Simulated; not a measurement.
# Pd3Gd3Mg3, a composed functional: a self-consistent calculation at fixed positions

Program: an electronic-structure code (development build), plane waves with its own PAW datasets. The cell is strained, with displaced atoms. It was generated, and needn't be a real material.

## Input

Lengths are in Å, energies in eV and positions fractional. Keys for the starting density, mixing and convergence are left out.

```yaml
crystal:
  lattice:
    - [7.30604, 0.007595, 0.002356]
    - [-3.646443, 6.296508, -0.010752]
    - [0.001269, -0.005956, 3.914145]
  atoms:
    - { symbol: Pd, position: [0.330358, 0.66454, 0.505481] }
    - { symbol: Pd, position: [0.667503, 0.338799, 0.50704] }
    - { symbol: Gd, position: [0.415025, 0.006635, 0.9977] }
    - { symbol: Gd, position: [0.593224, 0.590097, 0.994069] }
    - { symbol: Gd, position: [0.993161, 0.397722, 0.993597] }
    - { symbol: Pd, position: [0.000185, 0.015074, 0.996474] }
    - { symbol: Mg, position: [0.76759, 0.004106, 0.510126] }
    - { symbol: Mg, position: [0.231338, 0.232321, 0.511965] }
    - { symbol: Mg, position: [0.993896, 0.756974, 0.498711] }
kpoints:
  mp_grid: { grid: [3, 3, 5], shift: [0.5, 0.5, 0.0] }
magnetization:
  spin_polarized: false
scf:
  occupations: { method: fermi_dirac }
  lower_state_search: "off"
hamiltonian:
  pseudopotentials: { kind: paw }
  xc: { exchange: rpbe, correlation: lda }
basis:
  ecutwfc: 420
```

## Result

- Free energy: -55149.2850 eV per cell, -6127.6983 eV per atom (its zero depends on the PAW datasets)
- Energy extrapolated to zero smearing: -55148.8951 eV per cell
- Valence electrons: 138
- k-points at the start of the run: 23
- Spin: not polarised

Electrons near each atom are the smooth valence density's integral over a sphere (radii in Å: Pd 1.40, Gd 1.40, Mg 1.40). The spheres may overlap, only waves up to 11 Å⁻¹ are summed, and the values aren't ionic charges.

| Atom | Electrons |
|---|---|
| Pd 1 | 17.45 |
| Pd 2 | 17.50 |
| Gd 3 | 15.98 |
| Gd 4 | 15.99 |
| Gd 5 | 16.02 |
| Pd 6 | 17.62 |
| Mg 7 | 9.25 |
| Mg 8 | 9.27 |
| Mg 9 | 9.17 |

Long-wave Fourier components of the smooth valence density, as its integral over the cell times exp(-iG·r), in electrons:

| h k l | d, Å | Re | Im |
|---|---|---|---|
| 1 0 0 | 6.326 | 0.61 | 1.59 |
| 1 -1 0 | 6.315 | 0.47 | 1.32 |
| 0 1 0 | 6.300 | -0.35 | -3.19 |
| 0 0 1 | 3.914 | 0.59 | 3.64 |
| 2 -1 0 | 3.653 | 19.4 | 12.4 |
| 1 1 0 | 3.645 | 18.3 | -12.4 |
| 1 -2 0 | 3.638 | 17.0 | -7.26 |
| 1 -1 1 | 3.330 | 8.11 | 1.66 |
| 1 0 -1 | 3.330 | 8.16 | 0.96 |
| 0 1 -1 | 3.329 | 9.02 | -2.16 |
| 1 0 1 | 3.327 | 7.78 | 0.59 |
| 1 -1 -1 | 3.324 | 9.32 | 1.06 |
| 0 1 1 | 3.320 | 10.6 | -2.68 |
| 2 0 0 | 3.163 | 13.2 | 0.74 |

This state isn't known to be the ground state.
